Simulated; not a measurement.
# Ag2Cd4Ga2S8, r2SCAN: a self-consistent calculation at fixed positions

Program: an electronic-structure code (development build), plane waves with its own PAW datasets. The cell is a known structure type with other elements put in, at an estimated volume, with no exact symmetry. It was generated, and needn't be a real material.

## Input

Lengths are in Å, energies in eV and positions fractional. Keys for the starting density, mixing and convergence are left out.

```yaml
crystal:
  lattice:
    - [8.01444833, -0.01210667, 0.05779929]
    - [-0.01032184, 7.11419276, -0.10013442]
    - [0.04687715, -0.09525656, 6.61616822]
  atoms:
    - { symbol: Ag, position: [0.983452, 0.346821, 0.521319] }
    - { symbol: Ag, position: [0.506469, 0.666305, 0.000975] }
    - { symbol: Cd, position: [0.247806, 0.826678, 0.51398] }
    - { symbol: Cd, position: [0.242547, 0.170392, 0.018203] }
    - { symbol: Cd, position: [0.751877, 0.813836, 0.504113] }
    - { symbol: Cd, position: [0.757701, 0.178661, 0.001865] }
    - { symbol: Ga, position: [0.502599, 0.326067, 0.519939] }
    - { symbol: Ga, position: [0.000811, 0.683271, 0.014912] }
    - { symbol: S, position: [0.279122, 0.165197, 0.399958] }
    - { symbol: S, position: [0.224696, 0.823737, 0.893338] }
    - { symbol: S, position: [0.739583, 0.150766, 0.408198] }
    - { symbol: S, position: [0.750156, 0.832327, 0.896305] }
    - { symbol: S, position: [0.997884, 0.67801, 0.362309] }
    - { symbol: S, position: [0.499339, 0.315425, 0.872767] }
    - { symbol: S, position: [0.51668, 0.642542, 0.396602] }
    - { symbol: S, position: [0.998496, 0.35287, 0.899199] }
kpoints:
  mp_grid: { grid: [3, 3, 3], shift: [0.0, 0.0, 0.5] }
magnetization:
  spin_polarized: false
scf:
  occupations: { method: fermi_dirac, width: 0.0484 }
  lower_state_search: "off"
hamiltonian:
  pseudopotentials: { kind: paw }
  xc: r2scan
basis:
  ecutwfc: 500
```

## Result

- Free energy: -63118.3172 eV per cell, -3944.8948 eV per atom (its zero depends on the PAW datasets)
- Energy extrapolated to zero smearing: -63118.3172 eV per cell
- Valence electrons: 192
- k-points at the start of the run: 14
- Spin: not polarised

Electrons near each atom are the smooth valence density's integral over a sphere (radii in Å: Ag 1.40, Cd 1.40, Ga 1.40, S 1.32). The spheres may overlap, only waves up to 11 Å⁻¹ are summed, and the values aren't ionic charges.

| Atom | Electrons |
|---|---|
| Ag 1 | 18.03 |
| Ag 2 | 18.06 |
| Cd 3 | 18.72 |
| Cd 4 | 18.73 |
| Cd 5 | 18.91 |
| Cd 6 | 18.78 |
| Ga 7 | 12.10 |
| Ga 8 | 12.14 |
| S 9 | 5.39 |
| S 10 | 5.44 |
| S 11 | 5.38 |
| S 12 | 5.41 |
| S 13 | 5.49 |
| S 14 | 5.43 |
| S 15 | 5.41 |
| S 16 | 5.44 |

Long-wave Fourier components of the smooth valence density, as the integral over the cell of the density times exp(-iG·r), in electrons:

| h k l | d, Å | Re | Im |
|---|---|---|---|
| 1 0 0 | 8.014 | 1.69 | 3.57 |
| 0 1 0 | 7.112 | 3.14 | 1.84 |
| 0 0 1 | 6.614 | 0.07 | 2.53 |
| 1 -1 0 | 5.326 | -0.25 | 2.74 |
| 1 1 0 | 5.312 | 0.37 | -8.95 |
| 1 0 1 | 5.137 | -7.26 | -2.10 |
| 1 0 -1 | 5.066 | -5.75 | -1.28 |
| 0 1 -1 | 4.913 | 0.36 | -10.9 |
| 0 1 1 | 4.776 | 3.45 | -13.7 |
| 1 -1 1 | 4.212 | 5.46 | 0.39 |
| 1 1 -1 | 4.166 | 5.10 | -4.03 |
| 1 1 1 | 4.118 | 7.26 | 1.70 |
| 1 -1 -1 | 4.087 | 8.96 | 6.63 |
| 2 0 0 | 4.007 | -12.2 | 0.50 |

This state isn't known to be the ground state.
